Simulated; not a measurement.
# O4Bi2K2, PBE: a self-consistent calculation at fixed positions

Program: an electronic-structure code (development build), plane waves with its own PAW datasets. The cell matches entry 1528047 of the Crystallography Open Database, at 0.996 times its volume per atom.

## Input

Lengths are in Å, energies in eV and positions fractional. Keys for the starting density, mixing and convergence are left out.

```yaml
crystal:
  lattice:
    - [3.908253, 3.94421, 0.0]
    - [3.908253, -3.94421, 0.0]
    - [3.412715, 0.0, -4.892009]
  atoms:
    - { symbol: O, position: [0.538, 0.906, 0.726] }
    - { symbol: O, position: [0.094, 0.462, 0.774] }
    - { symbol: O, position: [0.462, 0.094, 0.274] }
    - { symbol: O, position: [0.906, 0.538, 0.226] }
    - { symbol: Bi, position: [0.1447, 0.8553, 0.75] }
    - { symbol: Bi, position: [0.8553, 0.1447, 0.25] }
    - { symbol: K, position: [0.6166, 0.3834, 0.75] }
    - { symbol: K, position: [0.3834, 0.6166, 0.25] }
kpoints:
  mp_grid: { grid: [4, 4, 4], shift: [0.5, 0.5, 0.0] }
magnetization:
  spin_polarized: false
scf:
  occupations: { method: fermi_dirac, width: 0.0159 }
  lower_state_search: "off"
hamiltonian:
  pseudopotentials: { kind: paw }
  xc: pbe
total_charge: -1
basis:
  ecutwfc: 420
```

## Result

- Free energy: -30129.7690 eV per cell, -3766.2211 eV per atom (its zero depends on the PAW datasets)
- Energy extrapolated to zero smearing: -30129.7683 eV per cell
- Valence electrons: 73
- k-points at the start of the run: 22
- Spin: not polarised

Electrons near each atom are the smooth valence density's integral over a sphere (radii in Å: O 0.95, Bi 1.40, K 1.40). The spheres may overlap, only waves up to 11 Å⁻¹ are summed, and the values aren't ionic charges.

| Atom | Electrons |
|---|---|
| O 1 | 5.63 |
| O 2 | 5.63 |
| O 3 | 5.63 |
| O 4 | 5.63 |
| Bi 5 | 12.91 |
| Bi 6 | 12.91 |
| K 7 | 7.94 |
| K 8 | 7.94 |

Long-wave Fourier components of the smooth valence density, as its integral over the cell times exp(-iG·r), in electrons:

| h k l | d, Å | Re | Im |
|---|---|---|---|
| 0 1 0 | 4.975 | 2.18 | 0.00 |
| 1 0 0 | 4.975 | 2.18 | 0.00 |
| 0 1 1 | 4.678 | -14.7 | 0.00 |
| 1 0 1 | 4.678 | 14.7 | 0.00 |
| 1 -1 0 | 3.944 | -17.5 | 0.00 |
| 1 1 0 | 3.205 | 9.76 | 0.00 |
| 1 -1 -1 | 3.071 | -12.4 | 0.00 |
| 1 -1 1 | 3.071 | 12.4 | 0.00 |
| 1 1 2 | 2.905 | -10.8 | 0.00 |
| 0 1 -1 | 2.903 | 5.89 | 0.00 |
| 1 0 -1 | 2.903 | -5.89 | 0.00 |
| 0 2 1 | 2.769 | -34.5 | 0.00 |
| 2 0 1 | 2.769 | 34.5 | 0.00 |
| 0 1 2 | 2.726 | 1.34 | 0.00 |

This state isn't known to be the ground state.
